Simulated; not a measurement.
# Na2PtS2, r2SCAN: a self-consistent calculation at fixed positions

Program: an electronic-structure code (development build), plane waves with its own PAW datasets. The cell is a known structure type with other elements put in, then strained and with its atoms displaced. It was generated, and needn't be a real material.

## Input

Lengths are in Å, energies in eV and positions fractional. Keys for the starting density, mixing and convergence are left out.

```yaml
crystal:
  lattice:
    - [-0.05479, 0.028972, 3.276592]
    - [4.138088, -3.285218, 1.538225]
    - [4.012924, 3.047058, -1.68123]
  atoms:
    - { symbol: Na, position: [0.490337, 0.697109, 0.658531] }
    - { symbol: Na, position: [0.485735, 0.350484, 0.311539] }
    - { symbol: Pt, position: [0.007792, 0.008417, 0.010912] }
    - { symbol: S, position: [0.730037, 0.774346, 0.239276] }
    - { symbol: S, position: [0.303983, 0.197149, 0.799077] }
kpoints:
  mp_grid: { grid: [6, 4, 4], shift: [0.0, 0.0, 0.0] }
magnetization:
  spin_polarized: false
scf:
  occupations: { method: fermi_dirac }
  lower_state_search: "off"
hamiltonian:
  pseudopotentials: { kind: paw }
  xc: r2scan
basis:
  ecutwfc: 500
```

## Result

- Free energy: -17328.4865 eV per cell, -3465.6973 eV per atom (its zero depends on the PAW datasets)
- Energy extrapolated to zero smearing: -17328.4864 eV per cell
- Valence electrons: 48
- k-points at the start of the run: 52
- Spin: not polarised

Electrons near each atom are the smooth valence density's integral over a sphere (radii in Å: Na 1.40, Pt 1.40, S 1.32). The spheres may overlap, only waves up to 11 Å⁻¹ are summed, and the values aren't ionic charges.

| Atom | Electrons |
|---|---|
| Na 1 | 8.38 |
| Na 2 | 8.35 |
| Pt 3 | 18.05 |
| S 4 | 5.90 |
| S 5 | 6.22 |

Long-wave Fourier components of the smooth valence density, as the integral over the cell of the density times exp(-iG·r), in electrons:

| h k l | d, Å | Re | Im |
|---|---|---|---|
| 0 1 0 | 5.152 | 9.94 | 0.50 |
| 0 0 1 | 4.875 | 9.11 | -1.89 |
| 0 1 1 | 4.069 | 12.6 | -1.41 |
| 0 1 -1 | 3.176 | 19.3 | -4.27 |
| 1 0 -1 | 3.074 | 11.8 | 0.03 |
| 1 1 0 | 3.003 | 11.4 | -1.48 |
| 1 0 0 | 2.930 | -3.49 | -1.40 |
| 1 1 -1 | 2.892 | -3.17 | 1.76 |
| 0 2 0 | 2.576 | -0.96 | 0.49 |
| 0 2 1 | 2.548 | 21.9 | -3.99 |
| 0 1 2 | 2.445 | 20.8 | -1.19 |
| 1 -1 -1 | 2.444 | 14.5 | 1.59 |
| 0 0 2 | 2.437 | -1.22 | -1.72 |
| 1 0 -2 | 2.361 | 14.6 | -0.07 |

This state isn't known to be the ground state.
